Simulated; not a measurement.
# K2P2Mn2, PBE0: a self-consistent calculation at fixed positions

Program: an electronic-structure code (development build), plane waves with its own PAW datasets. The cell matches entry 1521902 of the Crystallography Open Database, at 1.004 times its volume per atom.

## Input

Lengths are in Å, energies in eV and positions fractional. Keys for the starting density, mixing and convergence are left out.

```yaml
crystal:
  lattice:
    - [4.241391, 0.0, 0.0]
    - [0.0, 4.241391, 0.0]
    - [0.0, 0.0, 7.628534]
  atoms:
    - { symbol: K, position: [0.0, 0.5, 0.644], spin: 0.0 }
    - { symbol: K, position: [0.5, 0.0, 0.356], spin: 0.0 }
    - { symbol: P, position: [0.0, 0.5, 0.182], spin: 0.0 }
    - { symbol: P, position: [0.5, 0.0, 0.818], spin: 0.0 }
    - { symbol: Mn, position: [0.0, 0.0, 0.0], spin: 4.5 }
    - { symbol: Mn, position: [0.5, 0.5, 0.0], spin: -4.5 }
kpoints:
  mp_grid: { grid: [4, 4, 3], shift: [0, 0, 0] }
magnetization:
  spin_polarized: true
scf:
  occupations: { method: gaussian, width: 0.1186 }
hamiltonian:
  pseudopotentials: { kind: paw }
  xc: pbe0
basis:
  ecutwfc: 420
```

## Result

- Free energy: -12390.8632 eV per cell, -2065.1439 eV per atom (its zero depends on the PAW datasets)
- Energy extrapolated to zero smearing: -12390.8632 eV per cell
- Valence electrons: 58
- k-points at the start of the run: 12
- Spin: collinear
- Total spin moment of the cell: about 0.0 μB

Electrons near each atom are the smooth valence density's integral over a sphere (radii in Å: K 1.40, P 1.39, Mn 1.40). The spheres may overlap, only waves up to 11 Å⁻¹ are summed, and the values aren't ionic charges. The spin moments are the program's own, from other spheres that don't overlap.

| Atom | Electrons | Spin moment, μB |
|---|---|---|
| K 1 | 7.88 | 0.00 |
| K 2 | 7.88 | 0.00 |
| P 3 | 4.63 | 0.00 |
| P 4 | 4.63 | 0.00 |
| Mn 5 | 14.14 | 4.19 |
| Mn 6 | 14.14 | -4.19 |

Long-wave Fourier components of the smooth valence density, as its integral over the cell times exp(-iG·r), in electrons:

| h k l | d, Å | Re | Im |
|---|---|---|---|
| 0 0 1 | 7.628 | 21.8 | 0.00 |
| 0 0 2 | 3.814 | 16.6 | 0.00 |
| 0 1 1 | 3.707 | 0.00 | -4.36 |
| 0 1 -1 | 3.707 | 0.00 | 4.36 |
| 1 0 1 | 3.707 | 0.00 | 4.36 |
| 1 0 -1 | 3.707 | 0.00 | -4.36 |
| 1 1 0 | 2.999 | 6.79 | 0.00 |
| 1 -1 0 | 2.999 | 6.79 | 0.00 |
| 0 1 2 | 2.836 | 0.00 | 11.7 |
| 0 1 -2 | 2.836 | 0.00 | -11.7 |
| 1 0 2 | 2.836 | 0.00 | -11.7 |
| 1 0 -2 | 2.836 | 0.00 | 11.7 |
| 1 1 1 | 2.791 | 24.4 | 0.00 |
| 1 1 -1 | 2.791 | 24.4 | 0.00 |

This state isn't known to be the ground state.
